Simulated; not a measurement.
# S4Zn4, r2SCAN: a self-consistent calculation at fixed positions

Program: an electronic-structure code (development build), plane waves with its own PAW datasets. The cell is a slab in vacuum. It was generated, and needn't be a real material.

## Input

Lengths are in Å, energies in eV and positions fractional. Keys for the starting density, mixing and convergence are left out.

```yaml
crystal:
  lattice:
    - [6.525856, 0.0, 0.0]
    - [0.020472, 4.101883, 0.0]
    - [0.0, 0.0, 21.75555802]
  atoms:
    - { symbol: S, position: [0.380932, 0.496955, 0.39070476] }
    - { symbol: S, position: [0.385763, 0.009173, 0.55829077] }
    - { symbol: S, position: [0.887694, 0.004068, 0.44585748] }
    - { symbol: S, position: [0.88627, 0.513016, 0.60840896] }
    - { symbol: Zn, position: [0.991412, 0.501163, 0.39414782] }
    - { symbol: Zn, position: [0.001098, 0.013664, 0.55488147] }
    - { symbol: Zn, position: [0.504747, 0.99486, 0.44853551] }
    - { symbol: Zn, position: [0.506514, 0.508945, 0.60929524] }
kpoints:
  mp_grid: { grid: [3, 5, 1], shift: [0.5, 0.5, 0.0] }
magnetization:
  spin_polarized: false
scf:
  occupations: { method: gaussian, width: 0.1559 }
  lower_state_search: "off"
hamiltonian:
  pseudopotentials: { kind: paw }
  xc: r2scan
efield:
  axis: 3
  dipole_correction: true
  amplitude: -0.258
basis:
  ecutwfc: 500
```

## Result

- Free energy: -16929.8044 eV per cell, -2116.2255 eV per atom (its zero depends on the PAW datasets)
- Energy extrapolated to zero smearing: -16929.8044 eV per cell
- Valence electrons: 72
- k-points at the start of the run: 8
- Spin: not polarised

Electrons near each atom are the smooth valence density's integral over a sphere (radii in Å: S 1.32, Zn 1.40). The spheres may overlap, only waves up to 11 Å⁻¹ are summed, and the values aren't ionic charges.

| Atom | Electrons |
|---|---|
| S 1 | 5.19 |
| S 2 | 5.29 |
| S 3 | 5.31 |
| S 4 | 5.24 |
| Zn 5 | 10.92 |
| Zn 6 | 11.03 |
| Zn 7 | 10.97 |
| Zn 8 | 10.94 |

Long-wave Fourier components of the smooth valence density, as its integral over the cell times exp(-iG·r), in electrons:

| h k l | d, Å | Re | Im |
|---|---|---|---|
| 0 0 1 | 21.756 | -61.3 | 0.61 |
| 0 0 2 | 10.878 | 34.1 | -0.76 |
| 0 0 3 | 7.252 | -2.45 | 0.32 |
| 1 0 0 | 6.526 | 0.13 | 1.07 |
| 1 0 1 | 6.251 | -2.17 | -4.85 |
| 1 0 -1 | 6.251 | 1.73 | 3.03 |
| 1 0 2 | 5.596 | 2.43 | 5.35 |
| 1 0 -2 | 5.596 | -1.69 | -4.36 |
| 0 0 4 | 5.439 | -21.3 | 0.49 |
| 1 0 3 | 4.851 | -0.16 | -1.09 |
| 1 0 -3 | 4.851 | -0.44 | 1.08 |
| 0 0 5 | 4.351 | 30.6 | -1.21 |
| 1 0 4 | 4.178 | -3.63 | -7.13 |
| 1 0 -4 | 4.178 | 3.29 | 6.40 |

This state isn't known to be the ground state.
